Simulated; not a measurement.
# Cu3MgCe, r2SCAN: a self-consistent calculation at fixed positions

Program: an electronic-structure code (development build), plane waves with its own PAW datasets. The cell is a crystal's, with a point defect. It was generated, and needn't be a real material.

## Input

Lengths are in Å, energies in eV and positions fractional. Keys for the starting density, mixing and convergence are left out.

```yaml
crystal:
  lattice:
    - [0.064505, 3.674892, 3.660098]
    - [3.613072, 0.080516, 3.644088]
    - [3.622153, 3.667962, 0.071435]
  atoms:
    - { symbol: Cu, position: [0.637099, 0.61216, 0.620178] }
    - { symbol: Cu, position: [0.11193, 0.637221, 0.61366] }
    - { symbol: Cu, position: [0.619419, 0.124243, 0.619961] }
    - { symbol: Mg, position: [0.9799, 0.991804, 0.014979] }
    - { symbol: Ce, position: [0.243983, 0.260524, 0.248404] }
kpoints:
  mp_grid: { grid: [4, 4, 4], shift: [0.5, 0.0, 0.0] }
magnetization:
  spin_polarized: false
scf:
  occupations: { method: fermi_dirac }
  lower_state_search: standard
hamiltonian:
  pseudopotentials: { kind: paw }
  xc: r2scan
basis:
  ecutwfc: 500
```

## Result

- Free energy: -28409.4365 eV per cell, -5681.8873 eV per atom (its zero depends on the PAW datasets)
- Energy extrapolated to zero smearing: -28409.3286 eV per cell
- Valence electrons: 79
- k-points at the start of the run: 32
- Spin: not polarised

Electrons near each atom are the smooth valence density's integral over a sphere (radii in Å: Cu 1.40, Mg 1.40, Ce 1.40). The spheres may overlap, only waves up to 11 Å⁻¹ are summed, and the values aren't ionic charges.

| Atom | Electrons |
|---|---|
| Cu 1 | 18.58 |
| Cu 2 | 18.56 |
| Cu 3 | 18.57 |
| Mg 4 | 9.01 |
| Ce 5 | 9.38 |

Long-wave Fourier components of the smooth valence density, as its integral over the cell times exp(-iG·r), in electrons:

| h k l | d, Å | Re | Im |
|---|---|---|---|
| 1 1 1 | 4.253 | -2.06 | -5.13 |
| 1 0 0 | 4.152 | -1.90 | 7.10 |
| 0 0 1 | 4.142 | -28.2 | 25.5 |
| 0 1 0 | 4.129 | -3.93 | 5.05 |
| 1 0 1 | 3.630 | -0.36 | -15.9 |
| 1 1 0 | 3.615 | 1.00 | 17.2 |
| 0 1 1 | 3.584 | 2.89 | -15.5 |
| 2 1 1 | 2.593 | -3.50 | 1.31 |
| 1 1 2 | 2.576 | 23.1 | 2.38 |
| 1 2 1 | 2.565 | -3.43 | -1.97 |
| 0 1 -1 | 2.531 | 22.7 | -0.21 |
| 1 0 -1 | 2.526 | 22.7 | 0.01 |
| 1 -1 0 | 2.525 | -3.58 | -3.78 |
| 2 1 2 | 2.216 | 15.4 | -9.44 |

This state isn't known to be the ground state.
